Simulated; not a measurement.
# Zn2W2Y8, r2SCAN: a self-consistent calculation at fixed positions

Program: an electronic-structure code (development build), plane waves with its own PAW datasets. The cell is disordered. It was generated, and needn't be a real material.

## Input

Lengths are in Å, energies in eV and positions fractional. Keys for the starting density, mixing and convergence are left out.

```yaml
crystal:
  lattice:
    - [6.849684, -0.704147, -0.43876]
    - [1.278554, 7.739485, 1.323363]
    - [0.172746, -0.433775, 5.819225]
  atoms:
    - { symbol: Zn, position: [0.525767, 0.102754, 0.193828] }
    - { symbol: Zn, position: [0.955381, 0.794084, 0.605924] }
    - { symbol: W, position: [0.890987, 0.108974, 0.355233] }
    - { symbol: W, position: [0.020062, 0.445893, 0.350393] }
    - { symbol: "Y", position: [0.345447, 0.570767, 0.88847] }
    - { symbol: "Y", position: [0.051483, 0.844133, 0.064663] }
    - { symbol: "Y", position: [0.331257, 0.878917, 0.494781] }
    - { symbol: "Y", position: [0.676988, 0.007112, 0.786582] }
    - { symbol: "Y", position: [0.133161, 0.195216, 0.763278] }
    - { symbol: "Y", position: [0.489127, 0.352665, 0.493311] }
    - { symbol: "Y", position: [0.662998, 0.682629, 0.241357] }
    - { symbol: "Y", position: [0.753183, 0.365352, 0.960741] }
kpoints:
  mp_grid: { grid: [3, 3, 3], shift: [0.0, 0.5, 0.5] }
magnetization:
  spin_polarized: false
scf:
  occupations: { method: fermi_dirac, width: 0.1237 }
  lower_state_search: "off"
hamiltonian:
  pseudopotentials: { kind: paw }
  xc: r2scan
basis:
  ecutwfc: 500
```

## Result

- Free energy: -58315.9303 eV per cell, -4859.6609 eV per atom (its zero depends on the PAW datasets)
- Energy extrapolated to zero smearing: -58315.5679 eV per cell
- Valence electrons: 140
- k-points at the start of the run: 14
- Spin: not polarised

Electrons near each atom are the smooth valence density's integral over a sphere (radii in Å: Zn 1.40, W 1.40, Y 1.40). The spheres may overlap, only waves up to 11 Å⁻¹ are summed, and the values aren't ionic charges.

| Atom | Electrons |
|---|---|
| Zn 1 | 11.38 |
| Zn 2 | 11.33 |
| W 3 | 12.22 |
| W 4 | 12.07 |
| Y 5 | 8.92 |
| Y 6 | 9.00 |
| Y 7 | 8.96 |
| Y 8 | 9.01 |
| Y 9 | 8.94 |
| Y 10 | 8.93 |
| Y 11 | 8.98 |
| Y 12 | 9.02 |

Long-wave Fourier components of the smooth valence density, as its integral over the cell times exp(-iG·r), in electrons:

| h k l | d, Å | Re | Im |
|---|---|---|---|
| 0 1 0 | 7.906 | 10.4 | -5.06 |
| 1 0 0 | 6.888 | 8.73 | 10.5 |
| 0 0 1 | 5.807 | -9.95 | -10.1 |
| 1 1 0 | 5.334 | 7.45 | 11.8 |
| 1 -1 0 | 5.063 | -4.95 | -0.43 |
| 0 1 1 | 4.920 | -7.73 | 1.60 |
| 1 0 -1 | 4.510 | -18.3 | 2.74 |
| 0 1 -1 | 4.472 | -0.06 | -1.82 |
| 1 0 1 | 4.372 | 2.17 | 5.29 |
| 1 1 1 | 4.015 | -1.05 | 6.34 |
| 1 -1 -1 | 3.992 | -1.43 | -11.3 |
| 0 2 0 | 3.953 | 0.09 | 3.48 |
| 1 1 -1 | 3.847 | 11.2 | -7.21 |
| 1 -1 1 | 3.662 | -5.51 | 11.5 |

This state isn't known to be the ground state.
